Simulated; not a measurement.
# Si2Cu2Pr2, r2SCAN: a self-consistent calculation at fixed positions

Program: an electronic-structure code (development build), plane waves with its own PAW datasets. The cell is strained, with displaced atoms. It was generated, and needn't be a real material.

## Input

Lengths are in Å, energies in eV and positions fractional. Keys for the starting density, mixing and convergence are left out.

```yaml
crystal:
  lattice:
    - [4.235075, -2.8e-05, -0.001283]
    - [-2.117561, 3.665506, -0.000683]
    - [-0.002403, -0.002866, 7.934828]
  atoms:
    - { symbol: Si, position: [0.332653, 0.668923, 0.746387] }
    - { symbol: Si, position: [0.627134, 0.319672, 0.246617] }
    - { symbol: Cu, position: [0.331854, 0.636998, 0.242264], spin: 1.0 }
    - { symbol: Cu, position: [0.65255, 0.318336, 0.750978], spin: 1.0 }
    - { symbol: Pr, position: [0.021654, 0.008196, 0.99085], spin: 2.0 }
    - { symbol: Pr, position: [0.999694, 0.993967, 0.500595], spin: 2.0 }
kpoints:
  mp_grid: { grid: [5, 5, 3], shift: [0.0, 0.0, 0.5] }
magnetization:
  spin_polarized: true
scf:
  occupations: { method: gaussian, width: 0.2997 }
hamiltonian:
  pseudopotentials: { kind: paw }
  xc: r2scan
basis:
  ecutwfc: 500
```

## Result

- Free energy: -28441.7612 eV per cell, -4740.2935 eV per atom (its zero depends on the PAW datasets)
- Energy extrapolated to zero smearing: -28441.6970 eV per cell
- Valence electrons: 72
- k-points at the start of the run: 38
- Spin: collinear
- Total spin moment of the cell: about 4.2 μB

Electrons near each atom are the smooth valence density's integral over a sphere (radii in Å: Si 1.40, Cu 1.40, Pr 1.40). The spheres may overlap, only waves up to 11 Å⁻¹ are summed, and the values aren't ionic charges. The spin moments are the program's own, from other spheres that don't overlap.

| Atom | Electrons | Spin moment, μB |
|---|---|---|
| Si 1 | 3.48 | -0.04 |
| Si 2 | 3.48 | -0.04 |
| Cu 3 | 18.71 | -0.02 |
| Cu 4 | 18.71 | -0.02 |
| Pr 5 | 10.43 | 2.07 |
| Pr 6 | 10.43 | 2.08 |

Long-wave Fourier components of the smooth valence density, as the integral over the cell of the density times exp(-iG·r), in electrons:

| h k l | d, Å | Re | Im |
|---|---|---|---|
| 0 0 1 | 7.935 | 0.98 | 0.70 |
| 0 0 2 | 3.967 | -20.9 | -0.72 |
| 1 -1 0 | 3.667 | -0.61 | 0.21 |
| 1 0 0 | 3.667 | -4.79 | -2.10 |
| 0 1 0 | 3.666 | -4.23 | -2.55 |
| 1 0 -1 | 3.330 | 22.8 | -0.82 |
| 1 -1 -1 | 3.329 | -25.2 | 2.65 |
| 1 -1 1 | 3.329 | 24.5 | -2.15 |
| 0 1 -1 | 3.329 | -23.3 | -4.05 |
| 1 0 1 | 3.328 | -23.8 | -1.97 |
| 0 1 1 | 3.327 | 22.2 | 3.73 |
| 1 0 -2 | 2.694 | 26.3 | -0.94 |
| 0 1 -2 | 2.693 | 23.6 | 0.78 |
| 1 -1 -2 | 2.693 | 20.2 | -2.41 |

This state isn't known to be the ground state. An open f shell has many self-consistent states, and a run often ends in a higher one.
